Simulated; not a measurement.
# Na, PBE: a self-consistent calculation at fixed positions

Program: an electronic-structure code (development build), plane waves with its own PAW datasets. The system is an isolated atom, molecule or cluster in a periodic box.

## Input

Lengths are in Å, energies in eV and positions fractional. Keys for the starting density, mixing and convergence are left out.

```yaml
crystal:
  lattice:
    - [6.15708, 0.0, 0.0]
    - [0.0, 8.698853, 0.0]
    - [0.0, 0.0, 6.118178]
  atoms:
    - { symbol: Na, position: [0.783574, 0.711634, 0.820908] }
kpoints:
  mp_grid: { grid: [1, 1, 1], shift: [0.0, 0.0, 0.0] }
magnetization:
  spin_polarized: false
scf:
  occupations: { method: fermi_dirac }
  lower_state_search: "off"
hamiltonian:
  pseudopotentials: { kind: paw }
  xc: pbe
basis:
  ecutwfc: 420
```

## Result

- Free energy: -1485.7865 eV per cell, -1485.7865 eV per atom (its zero depends on the PAW datasets)
- Energy extrapolated to zero smearing: -1485.7172 eV per cell
- Valence electrons: 9
- k-points at the start of the run: 1
- Spin: not polarised

Electrons near each atom are the smooth valence density's integral over a sphere (radii in Å: Na 1.40). The spheres may overlap, only waves up to 11 Å⁻¹ are summed, and the values aren't ionic charges.

| Atom | Electrons |
|---|---|
| Na 1 | 8.12 |

Long-wave Fourier components of the smooth valence density, as its integral over the cell times exp(-iG·r), in electrons:

| h k l | d, Å | Re | Im |
|---|---|---|---|
| 0 1 0 | 8.699 | -2.01 | 8.18 |
| 1 0 0 | 6.157 | 1.66 | 7.73 |
| 0 0 1 | 6.118 | 3.40 | 7.12 |
| 1 1 0 | 5.026 | -7.65 | -0.23 |
| 1 -1 0 | 5.026 | 6.88 | -3.34 |
| 0 1 1 | 5.004 | -7.48 | 1.55 |
| 0 1 -1 | 5.004 | 5.91 | 4.84 |
| 0 2 0 | 4.349 | -6.63 | -3.47 |
| 1 0 1 | 4.340 | -5.85 | 4.51 |
| 1 0 -1 | 4.340 | 7.19 | 1.72 |
| 1 1 1 | 3.883 | -2.91 | -6.59 |
| 1 1 -1 | 3.883 | -3.30 | 6.40 |
| 1 -1 1 | 3.883 | 5.63 | 4.49 |
| 1 -1 -1 | 3.883 | -0.05 | -7.21 |

This state isn't known to be the ground state.
